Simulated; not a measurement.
# Zr8Re16, a composed functional: a self-consistent calculation at fixed positions

Program: an electronic-structure code (development build), plane waves with its own PAW datasets. The cell is disordered. It was generated, and needn't be a real material.

## Input

Lengths are in Å, energies in eV and positions fractional. Keys for the starting density, mixing and convergence are left out.

```yaml
crystal:
  lattice:
    - [7.611166, -0.091939, 0.842341]
    - [-0.110866, 8.199096, 0.862746]
    - [-0.256098, -0.147747, 7.323328]
  atoms:
    - { symbol: Zr, position: [0.266223, 0.323329, 0.58721] }
    - { symbol: Zr, position: [0.063394, 0.602997, 0.616471] }
    - { symbol: Zr, position: [0.842849, 0.837035, 0.445473] }
    - { symbol: Zr, position: [0.489508, 0.401504, 0.880601] }
    - { symbol: Zr, position: [0.340968, 0.024562, 0.436278] }
    - { symbol: Zr, position: [0.171452, 0.139258, 0.929725] }
    - { symbol: Zr, position: [0.991582, 0.838965, 0.072657] }
    - { symbol: Zr, position: [0.803019, 0.590176, 0.912034] }
    - { symbol: Re, position: [0.838106, 0.346792, 0.603917] }
    - { symbol: Re, position: [0.596014, 0.81096, 0.736987] }
    - { symbol: Re, position: [0.576874, 0.438883, 0.41345] }
    - { symbol: Re, position: [0.210954, 0.860589, 0.756811] }
    - { symbol: Re, position: [0.629604, 0.730169, 0.196347] }
    - { symbol: Re, position: [0.491715, 0.106919, 0.744738] }
    - { symbol: Re, position: [0.903034, 0.54564, 0.282814] }
    - { symbol: Re, position: [0.370788, 0.685326, 0.994577] }
    - { symbol: Re, position: [0.448471, 0.979324, 0.081205] }
    - { symbol: Re, position: [0.298478, 0.300777, 0.206986] }
    - { symbol: Re, position: [0.9827, 0.127339, 0.257395] }
    - { symbol: Re, position: [0.679226, 0.129384, 0.436357] }
    - { symbol: Re, position: [0.763617, 0.063753, 0.936675] }
    - { symbol: Re, position: [0.734709, 0.312208, 0.132688] }
    - { symbol: Re, position: [0.237536, 0.743745, 0.310321] }
    - { symbol: Re, position: [0.010957, 0.077194, 0.608745] }
kpoints:
  mp_grid: { grid: [3, 3, 3], shift: [0.5, 0.5, 0.5] }
magnetization:
  spin_polarized: false
scf:
  occupations: { method: fermi_dirac, width: 0.0139 }
  lower_state_search: "off"
hamiltonian:
  pseudopotentials: { kind: paw }
  xc: { exchange: r2scan, correlation: pbe }
basis:
  ecutwfc: 500
```

## Result

- Free energy: -207591.3527 eV per cell, -8649.6397 eV per atom (its zero depends on the PAW datasets)
- Energy extrapolated to zero smearing: -207591.3451 eV per cell
- Valence electrons: 336
- k-points at the start of the run: 14
- Spin: not polarised

Electrons near each atom are the smooth valence density's integral over a sphere (radii in Å: Zr 1.40, Re 1.40). The spheres may overlap, only waves up to 11 Å⁻¹ are summed, and the values aren't ionic charges.

| Atom | Electrons |
|---|---|
| Zr 1 | 10.39 |
| Zr 2 | 10.39 |
| Zr 3 | 10.39 |
| Zr 4 | 10.27 |
| Zr 5 | 10.48 |
| Zr 6 | 10.41 |
| Zr 7 | 10.41 |
| Zr 8 | 10.33 |
| Re 9 | 13.67 |
| Re 10 | 13.60 |
| Re 11 | 13.66 |
| Re 12 | 13.88 |
| Re 13 | 13.74 |
| Re 14 | 14.08 |
| Re 15 | 13.69 |
| Re 16 | 13.85 |
| Re 17 | 13.81 |
| Re 18 | 13.56 |
| Re 19 | 13.83 |
| Re 20 | 13.94 |
| Re 21 | 13.62 |
| Re 22 | 13.87 |
| Re 23 | 13.66 |
| Re 24 | 13.91 |

Long-wave Fourier components of the smooth valence density, as its integral over the cell times exp(-iG·r), in electrons:

| h k l | d, Å | Re | Im |
|---|---|---|---|
| 0 1 0 | 8.214 | 28.8 | -8.57 |
| 1 0 0 | 7.635 | -11.3 | 14.2 |
| 0 0 1 | 7.281 | -0.51 | -13.5 |
| 0 1 1 | 5.698 | 7.49 | 35.5 |
| 1 -1 0 | 5.650 | -10.3 | -17.6 |
| 1 1 0 | 5.536 | 11.1 | -13.4 |
| 1 0 1 | 5.484 | -11.9 | -9.47 |
| 0 1 -1 | 5.229 | 4.70 | 2.43 |
| 1 0 -1 | 5.078 | -31.3 | 3.12 |
| 1 1 1 | 4.671 | -1.35 | -15.7 |
| 1 -1 -1 | 4.469 | 6.52 | 12.9 |
| 1 -1 1 | 4.458 | 3.63 | 1.17 |
| 1 1 -1 | 4.183 | 4.51 | -3.09 |
| 0 2 0 | 4.107 | -13.7 | -10.5 |

This state isn't known to be the ground state.
